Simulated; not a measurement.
# NSc, B3LYP: a self-consistent calculation at fixed positions

Program: an electronic-structure code (development build), plane waves with its own PAW datasets. The cell is a known structure type with other elements put in, at an estimated volume. It was generated, and needn't be a real material.

## Input

Lengths are in Å, energies in eV and positions fractional. Keys for the starting density, mixing and convergence are left out.

```yaml
crystal:
  lattice:
    - [0.0, 2.361713, 2.361713]
    - [2.361713, 0.0, 2.361713]
    - [2.361713, 2.361713, 0.0]
  atoms:
    - { symbol: "N", position: [0.5, 0.5, 0.5] }
    - { symbol: Sc, position: [0.0, 0.0, 0.0] }
kpoints:
  mp_grid: { grid: [4, 4, 4], shift: [0, 0, 0] }
magnetization:
  spin_polarized: false
scf:
  occupations: { method: fermi_dirac }
hamiltonian:
  pseudopotentials: { kind: paw }
  xc: b3lyp
basis:
  ecutwfc: 420
```

## Result

The hybrid ran on the mesh above. Its free energy and density were then corrected to a 7×7×7 mesh, by adding the change that a BLYP run showed between the two meshes.

- Free energy: -2531.0109 eV per cell, -1265.5055 eV per atom (its zero depends on the PAW datasets)
- Valence electrons: 16
- k-points at the start of the run: 8
- Spin: not polarised

Electrons near each atom are the smooth valence density's integral over a sphere (radii in Å: N 1.02, Sc 1.40). The spheres may overlap, only waves up to 11 Å⁻¹ are summed, and the values aren't ionic charges.

| Atom | Electrons |
|---|---|
| N 1 | 4.85 |
| Sc 2 | 9.54 |

Long-wave Fourier components of the smooth valence density, as its integral over the cell times exp(-iG·r), in electrons:

| h k l | d, Å | Re | Im |
|---|---|---|---|
| 0 0 1 | 2.727 | 2.51 | 0.00 |
| 0 1 0 | 2.727 | 2.51 | 0.00 |
| 1 0 0 | 2.727 | 2.51 | 0.00 |
| 1 1 1 | 2.727 | 2.51 | 0.00 |
| 0 1 1 | 2.362 | 7.73 | 0.00 |
| 1 0 1 | 2.362 | 7.73 | 0.00 |
| 1 1 0 | 2.362 | 7.73 | 0.00 |
| 0 1 -1 | 1.670 | 4.33 | 0.00 |
| 1 0 -1 | 1.670 | 4.33 | 0.00 |
| 1 1 2 | 1.670 | 4.33 | 0.00 |
| 1 2 1 | 1.670 | 4.33 | 0.00 |
| 1 -1 0 | 1.670 | 4.33 | 0.00 |
| 2 1 1 | 1.670 | 4.33 | 0.00 |
| 0 1 2 | 1.424 | 1.28 | 0.00 |

This state isn't known to be the ground state.
